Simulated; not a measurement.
# GaNb4S8, PBEsol: a self-consistent calculation at fixed positions

Program: an electronic-structure code (development build), plane waves with its own PAW datasets. The cell is strained, with displaced atoms. It was generated, and needn't be a real material.

## Input

Lengths are in Å, energies in eV and positions fractional. Keys for the starting density, mixing and convergence are left out.

```yaml
crystal:
  lattice:
    - [0.060051, 4.992054, 5.04037]
    - [5.127079, 0.037822, 5.062598]
    - [5.155883, 5.043087, 0.009018]
  atoms:
    - { symbol: Ga, position: [0.977101, 0.992455, 0.018769] }
    - { symbol: Nb, position: [0.581453, 0.619472, 0.627555] }
    - { symbol: Nb, position: [0.172728, 0.602926, 0.612274] }
    - { symbol: Nb, position: [0.618283, 0.615207, 0.184128] }
    - { symbol: Nb, position: [0.639908, 0.174355, 0.609202] }
    - { symbol: S, position: [0.329031, 0.413884, 0.351908] }
    - { symbol: S, position: [0.886923, 0.390996, 0.348334] }
    - { symbol: S, position: [0.345186, 0.341812, 0.951638] }
    - { symbol: S, position: [0.384, 0.885616, 0.367266] }
    - { symbol: S, position: [0.871161, 0.877618, 0.860864] }
    - { symbol: S, position: [0.355285, 0.875722, 0.858554] }
    - { symbol: S, position: [0.876033, 0.857392, 0.393175] }
    - { symbol: S, position: [0.892372, 0.388806, 0.852325] }
kpoints:
  mp_grid: { grid: [3, 3, 3], shift: [0.5, 0.0, 0.5] }
magnetization:
  spin_polarized: false
scf:
  occupations: { method: fermi_dirac }
  lower_state_search: "off"
hamiltonian:
  pseudopotentials: { kind: paw }
  xc: pbesol
basis:
  ecutwfc: 420
```

## Result

- Free energy: -28815.3840 eV per cell, -2216.5680 eV per atom (its zero depends on the PAW datasets)
- Energy extrapolated to zero smearing: -28815.2699 eV per cell
- Valence electrons: 113
- k-points at the start of the run: 14
- Spin: not polarised

Electrons near each atom are the smooth valence density's integral over a sphere (radii in Å: Ga 1.40, Nb 1.40, S 1.32). The spheres may overlap, only waves up to 11 Å⁻¹ are summed, and the values aren't ionic charges.

| Atom | Electrons |
|---|---|
| Ga 1 | 12.48 |
| Nb 2 | 11.37 |
| Nb 3 | 11.39 |
| Nb 4 | 11.53 |
| Nb 5 | 11.25 |
| S 6 | 5.31 |
| S 7 | 5.62 |
| S 8 | 5.21 |
| S 9 | 5.56 |
| S 10 | 5.49 |
| S 11 | 5.40 |
| S 12 | 5.43 |
| S 13 | 5.38 |

Long-wave Fourier components of the smooth valence density, as the integral over the cell of the density times exp(-iG·r), in electrons:

| h k l | d, Å | Re | Im |
|---|---|---|---|
| 1 1 1 | 5.874 | -9.04 | -5.25 |
| 0 0 1 | 5.861 | -7.19 | 8.55 |
| 0 1 0 | 5.816 | -8.67 | 12.7 |
| 1 0 0 | 5.782 | -5.07 | 10.4 |
| 0 1 1 | 5.111 | 17.1 | -1.20 |
| 1 1 0 | 5.047 | 16.5 | 1.47 |
| 1 0 1 | 4.998 | 16.3 | -0.26 |
| 1 1 2 | 3.605 | 12.0 | 2.90 |
| 1 2 1 | 3.602 | 11.4 | 4.06 |
| 1 0 -1 | 3.580 | 10.8 | 0.35 |
| 0 1 -1 | 3.556 | 11.4 | -2.31 |
| 2 1 1 | 3.546 | 11.0 | -7.69 |
| 1 -1 0 | 3.542 | 9.89 | 5.22 |
| 1 2 2 | 3.092 | 13.2 | -13.2 |

This state isn't known to be the ground state.
